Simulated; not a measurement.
# Te6Al2Hf2Ag2, a composed functional: a self-consistent calculation at fixed positions

Program: an electronic-structure code (development build), plane waves with its own PAW datasets. The cell is a known structure type with other elements put in, at an estimated volume. It was generated, and needn't be a real material.

## Input

Lengths are in Å, energies in eV and positions fractional. Keys for the starting density, mixing and convergence are left out.

```yaml
crystal:
  lattice:
    - [8.46481, 0.0, 0.0]
    - [0.0, 3.9672, 0.0]
    - [-3.744948, 0.0, 9.516846]
  atoms:
    - { symbol: Te, position: [0.09686, 0.75, 0.86516] }
    - { symbol: Te, position: [0.90314, 0.25, 0.13484] }
    - { symbol: Al, position: [0.74309, 0.25, 0.71155] }
    - { symbol: Al, position: [0.25691, 0.75, 0.28845] }
    - { symbol: Te, position: [0.45401, 0.25, 0.1274] }
    - { symbol: Te, position: [0.54599, 0.75, 0.8726] }
    - { symbol: Hf, position: [0.69567, 0.75, 0.16492] }
    - { symbol: Hf, position: [0.30433, 0.25, 0.83508] }
    - { symbol: Te, position: [0.73584, 0.75, 0.4349] }
    - { symbol: Te, position: [0.26416, 0.25, 0.5651] }
    - { symbol: Ag, position: [0.07244, 0.75, 0.60204] }
    - { symbol: Ag, position: [0.92756, 0.25, 0.39796] }
kpoints:
  mp_grid: { grid: [3, 5, 2], shift: [0.5, 0.5, 0.5] }
magnetization:
  spin_polarized: false
scf:
  occupations: { method: fermi_dirac }
  lower_state_search: "off"
hamiltonian:
  pseudopotentials: { kind: paw }
  xc: { exchange: slater, correlation: vwn5 }
basis:
  ecutwfc: 420
```

## Result

- Free energy: -87867.9403 eV per cell, -7322.3284 eV per atom (its zero depends on the PAW datasets)
- Energy extrapolated to zero smearing: -87867.9249 eV per cell
- Valence electrons: 192
- k-points at the start of the run: 9
- Spin: not polarised

Electrons near each atom are the smooth valence density's integral over a sphere (radii in Å: Te 1.40, Al 1.40, Hf 1.40, Ag 1.40). The spheres may overlap, only waves up to 11 Å⁻¹ are summed, and the values aren't ionic charges.

| Atom | Electrons |
|---|---|
| Te 1 | 14.30 |
| Te 2 | 14.30 |
| Al 3 | 1.55 |
| Al 4 | 1.55 |
| Te 5 | 14.33 |
| Te 6 | 14.33 |
| Hf 7 | 24.22 |
| Hf 8 | 24.22 |
| Te 9 | 14.31 |
| Te 10 | 14.31 |
| Ag 11 | 18.33 |
| Ag 12 | 18.33 |

Long-wave Fourier components of the smooth valence density, as its integral over the cell times exp(-iG·r), in electrons:

| h k l | d, Å | Re | Im |
|---|---|---|---|
| 0 0 1 | 9.517 | 8.23 | 0.00 |
| 1 0 0 | 7.877 | 8.85 | 0.00 |
| 1 0 -1 | 7.583 | -96.8 | 0.00 |
| 1 0 1 | 5.204 | 25.6 | 0.00 |
| 1 0 -2 | 4.954 | -0.62 | 0.00 |
| 0 0 2 | 4.758 | -0.93 | 0.00 |
| 2 0 -1 | 4.227 | -6.32 | 0.00 |
| 2 0 0 | 3.938 | -10.6 | 0.00 |
| 2 0 -2 | 3.792 | 12.8 | 0.00 |
| 0 1 1 | 3.662 | -5.39 | 0.00 |
| 0 1 -1 | 3.662 | 5.39 | 0.00 |
| 1 1 0 | 3.543 | -37.5 | 0.00 |
| 1 -1 0 | 3.543 | 37.5 | 0.00 |
| 1 0 2 | 3.539 | 21.6 | 0.00 |

This state isn't known to be the ground state.
